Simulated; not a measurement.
# O4BeS, HSE06: a self-consistent calculation at fixed positions

Program: an electronic-structure code (development build), plane waves with its own PAW datasets. The cell is a crystal's, with a point defect. It was generated, and needn't be a real material. It carries a charge of +1 e.

## Input

Lengths are in Å, energies in eV and positions fractional. Keys for the starting density, mixing and convergence are left out.

```yaml
crystal:
  lattice:
    - [-0.013701, 4.553032, -0.013536]
    - [4.57068, -0.013701, -0.002255]
    - [2.280222, 2.280066, -3.490749]
  atoms:
    - { symbol: O, position: [0.015222, 0.967399, 0.956169] }
    - { symbol: Be, position: [0.750452, 0.241178, 0.526945] }
    - { symbol: O, position: [0.410877, 0.062395, 0.728259] }
    - { symbol: O, position: [0.976768, 0.097109, 0.270003] }
    - { symbol: O, position: [0.963399, 0.244694, 0.731895] }
    - { symbol: S, position: [0.790976, 0.652646, 0.239228] }
kpoints:
  mp_grid: { grid: [3, 3, 3], shift: [0, 0, 0] }
magnetization:
  spin_polarized: false
scf:
  occupations: { method: fermi_dirac }
hamiltonian:
  pseudopotentials: { kind: paw }
  xc: hse06
total_charge: 1
basis:
  ecutwfc: 420
```

## Result

The hybrid ran on the mesh above. Its free energy and density were then corrected to a 5×5×5 mesh, by adding the change that a PBE run showed between the two meshes.

- Free energy: -3246.1023 eV per cell, -541.0170 eV per atom (its zero depends on the PAW datasets)
- Valence electrons: 31
- k-points at the start of the run: 14
- Spin: not polarised

Electrons near each atom are the smooth valence density's integral over a sphere (radii in Å: O 0.95, Be 1.31, S 1.32). The spheres may overlap, only waves up to 11 Å⁻¹ are summed, and the values aren't ionic charges.

| Atom | Electrons |
|---|---|
| O 1 | 6.39 |
| Be 2 | 5.91 |
| O 3 | 5.73 |
| O 4 | 5.41 |
| O 5 | 5.82 |
| S 6 | 7.12 |

Long-wave Fourier components of the smooth valence density, as the integral over the cell of the density times exp(-iG·r), in electrons:

| h k l | d, Å | Re | Im |
|---|---|---|---|
| 0 1 1 | 3.823 | 9.47 | 6.90 |
| 1 0 1 | 3.821 | 9.14 | -4.79 |
| 0 1 0 | 3.820 | 11.3 | -6.81 |
| 1 0 0 | 3.801 | 10.7 | 2.77 |
| 0 0 1 | 3.483 | 1.84 | 2.88 |
| 1 -1 0 | 3.235 | 4.71 | 0.58 |
| 1 1 1 | 3.216 | 5.12 | -2.34 |
| 1 -1 1 | 2.375 | 4.46 | -6.95 |
| 1 1 2 | 2.369 | 3.19 | 9.88 |
| 1 -1 -1 | 2.366 | 2.61 | 4.29 |
| 1 1 0 | 2.357 | 2.62 | -5.60 |
| 0 2 1 | 2.285 | 0.72 | 1.03 |
| 2 0 1 | 2.276 | -0.48 | 2.06 |
| 1 0 2 | 2.073 | -1.31 | 1.58 |

This state isn't known to be the ground state.
